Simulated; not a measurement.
# Re2O4, r2SCAN: a self-consistent calculation at fixed positions

Program: an electronic-structure code (development build), plane waves with its own PAW datasets. The cell is a known structure type with other elements put in, at an estimated volume. It was generated, and needn't be a real material.

## Input

Lengths are in Å, energies in eV and positions fractional. Keys for the starting density, mixing and convergence are left out.

```yaml
crystal:
  lattice:
    - [4.74083487, 0.0, 0.0]
    - [0.0, 4.74083487, 0.0]
    - [0.0, 0.0, 3.11639575]
  symmetry: { detect: false, time_reversal: true }
  atoms:
    - { symbol: Re, position: [0.0, 0.0, 0.0], spin: 3.0 }
    - { symbol: Re, position: [0.5, 0.5, 0.5], spin: 3.0 }
    - { symbol: O, position: [0.304, 0.304, 0.0] }
    - { symbol: O, position: [0.696, 0.696, 0.0] }
    - { symbol: O, position: [0.804, 0.196, 0.5] }
    - { symbol: O, position: [0.196, 0.804, 0.5] }
kpoints:
  mp_grid: { grid: [4, 4, 6], shift: [0.0, 0.0, 0.0] }
magnetization:
  spin_polarized: true
scf:
  occupations: { method: fermi_dirac }
hamiltonian:
  pseudopotentials: { kind: paw }
  xc: r2scan
basis:
  ecutwfc: 500
```

## Result

- Free energy: -24034.2277 eV per cell, -4005.7046 eV per atom (its zero depends on the PAW datasets)
- Energy extrapolated to zero smearing: -24034.2094 eV per cell
- Valence electrons: 54
- k-points at the start of the run: 52
- Spin: collinear
- Total spin moment of the cell: about 0.0 μB

Electrons near each atom are the smooth valence density's integral over a sphere (radii in Å: Re 1.40, O 0.95). The spheres may overlap, only waves up to 11 Å⁻¹ are summed, and the values aren't ionic charges. The spin moments are the program's own, from other spheres that don't overlap.

| Atom | Electrons | Spin moment, μB |
|---|---|---|
| Re 1 | 13.86 | 1.32 |
| Re 2 | 13.86 | -1.32 |
| O 3 | 5.80 | -0.07 |
| O 4 | 5.80 | -0.07 |
| O 5 | 5.80 | 0.07 |
| O 6 | 5.80 | 0.07 |

Long-wave Fourier components of the smooth valence density, as its integral over the cell times exp(-iG·r), in electrons:

| h k l | d, Å | Re | Im |
|---|---|---|---|
| 1 1 0 | 3.352 | 19.9 | 0.00 |
| 1 -1 0 | 3.352 | 19.9 | 0.00 |
| 0 1 1 | 2.604 | 8.47 | 0.00 |
| 0 1 -1 | 2.604 | 8.47 | 0.00 |
| 1 0 1 | 2.604 | 8.47 | 0.00 |
| 1 0 -1 | 2.604 | 8.47 | 0.00 |
| 0 2 0 | 2.370 | 0.79 | 0.00 |
| 2 0 0 | 2.370 | 0.79 | 0.00 |
| 1 1 1 | 2.283 | -12.7 | 0.00 |
| 1 1 -1 | 2.283 | -12.7 | 0.00 |
| 1 -1 1 | 2.283 | 12.7 | 0.00 |
| 1 -1 -1 | 2.283 | 12.7 | 0.00 |
| 1 2 0 | 2.120 | 7.76 | 0.00 |
| 1 -2 0 | 2.120 | -7.76 | 0.00 |

This state isn't known to be the ground state.
